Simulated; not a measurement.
# O2H2Li2, Hartree-Fock: a self-consistent calculation at fixed positions

Program: an electronic-structure code (development build), plane waves with its own PAW datasets. The cell matches entry 9008958 of the Crystallography Open Database, at 1.045 times its volume per atom.

## Input

Lengths are in Å, energies in eV and positions fractional. Keys for the starting density, mixing and convergence are left out.

```yaml
crystal:
  lattice:
    - [3.598108, 0.0, 0.0]
    - [0.0, 3.598108, 0.0]
    - [0.0, 0.0, 4.397688]
  atoms:
    - { symbol: O, position: [0.0, 0.5, 0.1941] }
    - { symbol: O, position: [0.5, 0.0, 0.8059] }
    - { symbol: H, position: [0.0, 0.5, 0.4072] }
    - { symbol: H, position: [0.5, 0.0, 0.5928] }
    - { symbol: Li, position: [0.0, 0.0, 0.0] }
    - { symbol: Li, position: [0.5, 0.5, 0.0] }
kpoints:
  mp_grid: { grid: [3, 3, 3], shift: [0, 0, 0] }
magnetization:
  spin_polarized: false
scf:
  occupations: { method: gaussian, width: 0.1162 }
hamiltonian:
  pseudopotentials: { kind: paw }
  xc: hf
basis:
  ecutwfc: 420
```

## Result

The hybrid ran on the mesh above. Its free energy and density were then corrected to a 5×5×4 mesh, by adding the change that a PBE run showed between the two meshes.

- Free energy: -1560.8592 eV per cell, -260.1432 eV per atom (its zero depends on the PAW datasets)
- Valence electrons: 20
- k-points at the start of the run: 6
- Spin: not polarised

Electrons near each atom are the smooth valence density's integral over a sphere (radii in Å: O 0.95, H 0.66, Li 1.40). The spheres may overlap, only waves up to 11 Å⁻¹ are summed, and the values aren't ionic charges.

| Atom | Electrons |
|---|---|
| O 1 | 5.98 |
| O 2 | 5.98 |
| H 3 | 1.15 |
| H 4 | 1.15 |
| Li 5 | 3.53 |
| Li 6 | 3.53 |

Long-wave Fourier components of the smooth valence density, as its integral over the cell times exp(-iG·r), in electrons:

| h k l | d, Å | Re | Im |
|---|---|---|---|
| 0 0 1 | 4.398 | 7.20 | 0.00 |
| 0 1 1 | 2.785 | 0.00 | 8.93 |
| 0 1 -1 | 2.785 | 0.00 | -8.93 |
| 1 0 1 | 2.785 | 0.00 | -8.93 |
| 1 0 -1 | 2.785 | 0.00 | 8.93 |
| 1 1 0 | 2.544 | -5.49 | 0.00 |
| 1 -1 0 | 2.544 | -5.49 | 0.00 |
| 1 1 1 | 2.202 | 1.42 | 0.00 |
| 1 1 -1 | 2.202 | 1.42 | 0.00 |
| 1 -1 1 | 2.202 | 1.42 | 0.00 |
| 1 -1 -1 | 2.202 | 1.42 | 0.00 |
| 0 0 2 | 2.199 | -1.92 | 0.00 |
| 0 1 2 | 1.876 | 0.00 | 3.06 |
| 0 1 -2 | 1.876 | 0.00 | -3.06 |

This state isn't known to be the ground state.
